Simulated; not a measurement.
# Pt4Bi2Sr4, r2SCAN: a self-consistent calculation at fixed positions

Program: an electronic-structure code (development build), plane waves with its own PAW datasets. The cell is a known structure type with other elements put in, at an estimated volume. It was generated, and needn't be a real material.

## Input

Lengths are in Å, energies in eV and positions fractional. Keys for the starting density, mixing and convergence are left out.

```yaml
crystal:
  lattice:
    - [5.238828, 3.056153, 0.0]
    - [5.238828, -3.056153, 0.0]
    - [1.930387, 0.0, -8.249696]
  atoms:
    - { symbol: Pt, position: [0.27382, 0.99836, 0.99744] }
    - { symbol: Pt, position: [0.00164, 0.72618, 0.50256] }
    - { symbol: Pt, position: [0.72618, 0.00164, 0.00256] }
    - { symbol: Pt, position: [0.99836, 0.27382, 0.49744] }
    - { symbol: Bi, position: [0.1312, 0.8688, 0.75] }
    - { symbol: Bi, position: [0.8688, 0.1312, 0.25] }
    - { symbol: Sr, position: [0.49302, 0.21062, 0.64778] }
    - { symbol: Sr, position: [0.78938, 0.50698, 0.85222] }
    - { symbol: Sr, position: [0.50698, 0.78938, 0.35222] }
    - { symbol: Sr, position: [0.21062, 0.49302, 0.14778] }
kpoints:
  mp_grid: { grid: [4, 4, 3], shift: [0.5, 0.5, 0.0] }
magnetization:
  spin_polarized: false
scf:
  occupations: { method: cold, width: 0.012 }
  lower_state_search: "off"
hamiltonian:
  pseudopotentials: { kind: paw }
  xc: r2scan
basis:
  ecutwfc: 500
```

## Result

- Free energy: -89198.3603 eV per cell, -8919.8360 eV per atom (its zero depends on the PAW datasets)
- Energy extrapolated to zero smearing: -89198.3604 eV per cell
- Valence electrons: 142
- k-points at the start of the run: 16
- Spin: not polarised

Electrons near each atom are the smooth valence density's integral over a sphere (radii in Å: Pt 1.40, Bi 1.40, Sr 1.40). The spheres may overlap, only waves up to 11 Å⁻¹ are summed, and the values aren't ionic charges.

| Atom | Electrons |
|---|---|
| Pt 1 | 16.99 |
| Pt 2 | 16.99 |
| Pt 3 | 16.99 |
| Pt 4 | 16.99 |
| Bi 5 | 12.99 |
| Bi 6 | 12.99 |
| Sr 7 | 8.04 |
| Sr 8 | 8.04 |
| Sr 9 | 8.04 |
| Sr 10 | 8.04 |

Long-wave Fourier components of the smooth valence density, as its integral over the cell times exp(-iG·r), in electrons:

| h k l | d, Å | Re | Im |
|---|---|---|---|
| 0 1 0 | 5.243 | 31.0 | 0.00 |
| 1 0 0 | 5.243 | 31.0 | 0.00 |
| 1 1 0 | 5.101 | 6.66 | 0.00 |
| 0 1 1 | 4.680 | 16.6 | 0.00 |
| 1 0 1 | 4.680 | -16.6 | 0.00 |
| 0 1 -1 | 4.208 | 29.1 | 0.00 |
| 1 0 -1 | 4.208 | -29.1 | 0.00 |
| 0 0 2 | 4.125 | 27.0 | 0.00 |
| 1 1 2 | 3.638 | -1.94 | 0.00 |
| 0 1 2 | 3.444 | 1.06 | 0.00 |
| 1 0 2 | 3.444 | 1.06 | 0.00 |
| 0 1 -2 | 3.072 | 18.5 | 0.00 |
| 1 0 -2 | 3.072 | 18.5 | 0.00 |
| 1 -1 0 | 3.056 | -12.3 | 0.00 |

This state isn't known to be the ground state.
